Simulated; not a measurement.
# Zr4Re8, a composed functional: a self-consistent calculation at fixed positions

Program: an electronic-structure code (development build), plane waves with its own PAW datasets. The cell is disordered. It was generated, and needn't be a real material.

## Input

Lengths are in Å, energies in eV and positions fractional. Keys for the starting density, mixing and convergence are left out.

```yaml
crystal:
  lattice:
    - [6.917258, 0.022258, -0.311974]
    - [0.443623, 5.731061, 0.569218]
    - [1.055224, 0.332596, 5.303149]
  atoms:
    - { symbol: Zr, position: [0.759717, 0.322111, 0.203336] }
    - { symbol: Zr, position: [0.123066, 0.695645, 0.995107] }
    - { symbol: Zr, position: [0.813103, 0.838075, 0.716101] }
    - { symbol: Zr, position: [0.161483, 0.182994, 0.932506] }
    - { symbol: Re, position: [0.627027, 0.435285, 0.698735] }
    - { symbol: Re, position: [0.362196, 0.3752, 0.223303] }
    - { symbol: Re, position: [0.995423, 0.455736, 0.562189] }
    - { symbol: Re, position: [0.316045, 0.653312, 0.539653] }
    - { symbol: Re, position: [0.136139, 0.053311, 0.485463] }
    - { symbol: Re, position: [0.768089, 0.776878, 0.244152] }
    - { symbol: Re, position: [0.508208, 0.019279, 0.486791] }
    - { symbol: Re, position: [0.533034, 0.052791, 0.999808] }
kpoints:
  mp_grid: { grid: [3, 3, 4], shift: [0.0, 0.5, 0.0] }
magnetization:
  spin_polarized: false
scf:
  occupations: { method: fermi_dirac }
  lower_state_search: "off"
hamiltonian:
  pseudopotentials: { kind: paw }
  xc: { exchange: { b88: 0.38, rpw86: 0.62 }, correlation: pbe }
basis:
  ecutwfc: 420
```

## Result

- Free energy: -104275.3960 eV per cell, -8689.6163 eV per atom (its zero depends on the PAW datasets)
- Energy extrapolated to zero smearing: -104275.1983 eV per cell
- Valence electrons: 168
- k-points at the start of the run: 19
- Spin: not polarised

Electrons near each atom are the smooth valence density's integral over a sphere (radii in Å: Zr 1.40, Re 1.40). The spheres may overlap, only waves up to 11 Å⁻¹ are summed, and the values aren't ionic charges.

| Atom | Electrons |
|---|---|
| Zr 1 | 10.38 |
| Zr 2 | 10.43 |
| Zr 3 | 10.63 |
| Zr 4 | 10.47 |
| Re 5 | 13.79 |
| Re 6 | 14.12 |
| Re 7 | 13.98 |
| Re 8 | 14.03 |
| Re 9 | 14.03 |
| Re 10 | 13.96 |
| Re 11 | 14.17 |
| Re 12 | 14.09 |

Long-wave Fourier components of the smooth valence density, as its integral over the cell times exp(-iG·r), in electrons:

| h k l | d, Å | Re | Im |
|---|---|---|---|
| 1 0 0 | 6.836 | -8.47 | -1.88 |
| 0 1 0 | 5.683 | 0.19 | -4.49 |
| 0 0 1 | 5.284 | -18.0 | -2.73 |
| 1 0 1 | 4.497 | -1.87 | 11.3 |
| 1 1 0 | 4.484 | -16.5 | 9.59 |
| 1 -1 0 | 4.265 | -1.49 | -8.67 |
| 0 1 1 | 4.229 | -0.02 | -8.92 |
| 1 0 -1 | 3.923 | -2.53 | -1.71 |
| 1 1 1 | 3.865 | 4.79 | 22.6 |
| 0 1 -1 | 3.588 | 9.29 | -3.98 |
| 2 0 0 | 3.418 | -5.91 | -11.9 |
| 1 -1 -1 | 3.377 | 0.33 | -1.24 |
| 1 -1 1 | 3.263 | 4.87 | -10.3 |
| 1 1 -1 | 3.098 | -11.9 | 7.55 |

This state isn't known to be the ground state.
